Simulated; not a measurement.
# Ga3AlF6, r2SCAN: a self-consistent calculation at fixed positions

Program: an electronic-structure code (development build), plane waves with its own PAW datasets. The cell is a known structure type with other elements put in, then strained and with its atoms displaced. It was generated, and needn't be a real material.

## Input

Lengths are in Å, energies in eV and positions fractional. Keys for the starting density, mixing and convergence are left out.

```yaml
crystal:
  lattice:
    - [-0.050917, 3.963369, 4.070597]
    - [3.849906, 0.029864, 3.989816]
    - [3.852575, 3.885257, 0.027196]
  atoms:
    - { symbol: Ga, position: [0.733844, 0.740348, 0.7777] }
    - { symbol: Ga, position: [0.238454, 0.232411, 0.262678] }
    - { symbol: Ga, position: [0.006057, 0.001932, 0.004832] }
    - { symbol: Al, position: [0.503863, 0.50357, 0.479917] }
    - { symbol: F, position: [0.28549, 0.700478, 0.692337] }
    - { symbol: F, position: [0.6843, 0.306994, 0.688281] }
    - { symbol: F, position: [0.709687, 0.282691, 0.305522] }
    - { symbol: F, position: [0.311855, 0.705487, 0.312495] }
    - { symbol: F, position: [0.666474, 0.73346, 0.320295] }
    - { symbol: F, position: [0.296263, 0.348351, 0.653636] }
kpoints:
  mp_grid: { grid: [4, 4, 4], shift: [0.0, 0.0, 0.0] }
magnetization:
  spin_polarized: false
scf:
  occupations: { method: fermi_dirac }
  lower_state_search: "off"
hamiltonian:
  pseudopotentials: { kind: paw }
  xc: r2scan
basis:
  ecutwfc: 500
```

## Result

- Free energy: -16766.9907 eV per cell, -1676.6991 eV per atom (its zero depends on the PAW datasets)
- Energy extrapolated to zero smearing: -16766.9907 eV per cell
- Valence electrons: 84
- k-points at the start of the run: 36
- Spin: not polarised

Electrons near each atom are the smooth valence density's integral over a sphere (radii in Å: Ga 1.40, Al 1.40, F 0.96). The spheres may overlap, only waves up to 11 Å⁻¹ are summed, and the values aren't ionic charges.

| Atom | Electrons |
|---|---|
| Ga 1 | 11.44 |
| Ga 2 | 11.45 |
| Ga 3 | 11.61 |
| Al 4 | 13.40 |
| F 5 | 6.91 |
| F 6 | 6.92 |
| F 7 | 6.92 |
| F 8 | 7.00 |
| F 9 | 6.88 |
| F 10 | 6.97 |

Long-wave Fourier components of the smooth valence density, as its integral over the cell times exp(-iG·r), in electrons:

| h k l | d, Å | Re | Im |
|---|---|---|---|
| 1 0 0 | 4.621 | -3.98 | -1.20 |
| 1 1 1 | 4.542 | -5.44 | -1.00 |
| 0 0 1 | 4.502 | -5.24 | -1.05 |
| 0 1 0 | 4.499 | -1.74 | 1.06 |
| 1 1 0 | 4.015 | 7.08 | -2.32 |
| 1 0 1 | 3.908 | 6.49 | 2.78 |
| 0 1 1 | 3.876 | 5.20 | -2.66 |
| 2 1 1 | 2.839 | 21.7 | 1.91 |
| 1 0 -1 | 2.808 | 21.6 | 3.41 |
| 1 2 1 | 2.770 | 19.8 | 2.34 |
| 1 -1 0 | 2.769 | 18.9 | 3.67 |
| 0 1 -1 | 2.763 | 22.1 | 6.72 |
| 1 1 2 | 2.736 | 21.4 | -2.41 |
| 2 1 0 | 2.438 | 10.3 | -1.04 |

This state isn't known to be the ground state.
